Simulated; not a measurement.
# CuS2, a composed functional: a self-consistent calculation at fixed positions

Program: an electronic-structure code (development build), plane waves with its own PAW datasets. The cell is a known structure type with other elements put in, at an estimated volume. It was generated, and needn't be a real material.

## Input

Lengths are in Å, energies in eV and positions fractional. Keys for the starting density, mixing and convergence are left out.

```yaml
crystal:
  lattice:
    - [1.67610326, 2.90309536, 0.0]
    - [-1.67610326, 2.90309536, 0.0]
    - [0.0, 0.0, 5.41807833]
  atoms:
    - { symbol: Cu, position: [0.0, 0.0, 0.0], spin: 1.0 }
    - { symbol: S, position: [0.66667, 0.66666, 0.75] }
    - { symbol: S, position: [0.33333, 0.33334, 0.25] }
kpoints:
  mp_grid: { grid: [4, 4, 2], shift: [0, 0, 0] }
magnetization:
  spin_polarized: true
scf:
  occupations: { method: fermi_dirac }
hamiltonian:
  pseudopotentials: { kind: paw }
  xc:
    exchange: pbe
    correlation: pbe
    exx: { coeff: 0.174, omega: 0.218 }
basis:
  ecutwfc: 420
```

## Result

The hybrid ran on the mesh above. Its free energy and density were then corrected to a 6×6×4 mesh, by adding the change that a PBE run showed between the two meshes.

- Free energy: -8427.9662 eV per cell, -2809.3221 eV per atom (its zero depends on the PAW datasets)
- Valence electrons: 31
- k-points at the start of the run: 8
- Spin: collinear, with every site's spin moment under 0.01 μB

Electrons near each atom are the smooth valence density's integral over a sphere (radii in Å: Cu 1.40, S 1.32). The spheres may overlap, only waves up to 11 Å⁻¹ are summed, and the values aren't ionic charges.

| Atom | Electrons |
|---|---|
| Cu 1 | 18.84 |
| S 2 | 5.13 |
| S 3 | 5.13 |

Long-wave Fourier components of the smooth valence density, as the integral over the cell of the density times exp(-iG·r), in electrons:

| h k l | d, Å | Re | Im |
|---|---|---|---|
| 0 0 1 | 5.418 | 17.3 | 0.00 |
| 0 1 0 | 2.903 | 11.9 | 0.00 |
| 1 0 0 | 2.903 | 11.9 | 0.00 |
| 1 1 0 | 2.903 | 11.9 | 0.00 |
| 0 0 2 | 2.709 | 9.61 | 0.00 |
| 0 1 1 | 2.559 | 10.2 | 0.00 |
| 0 1 -1 | 2.559 | 16.5 | 0.00 |
| 1 0 1 | 2.559 | 10.2 | 0.00 |
| 1 0 -1 | 2.559 | 16.5 | 0.00 |
| 1 1 1 | 2.559 | 16.5 | 0.00 |
| 1 1 -1 | 2.559 | 10.2 | 0.00 |
| 0 1 2 | 1.981 | 12.0 | 0.00 |
| 0 1 -2 | 1.981 | 12.0 | 0.00 |
| 1 0 2 | 1.981 | 12.0 | 0.00 |

This state isn't known to be the ground state.
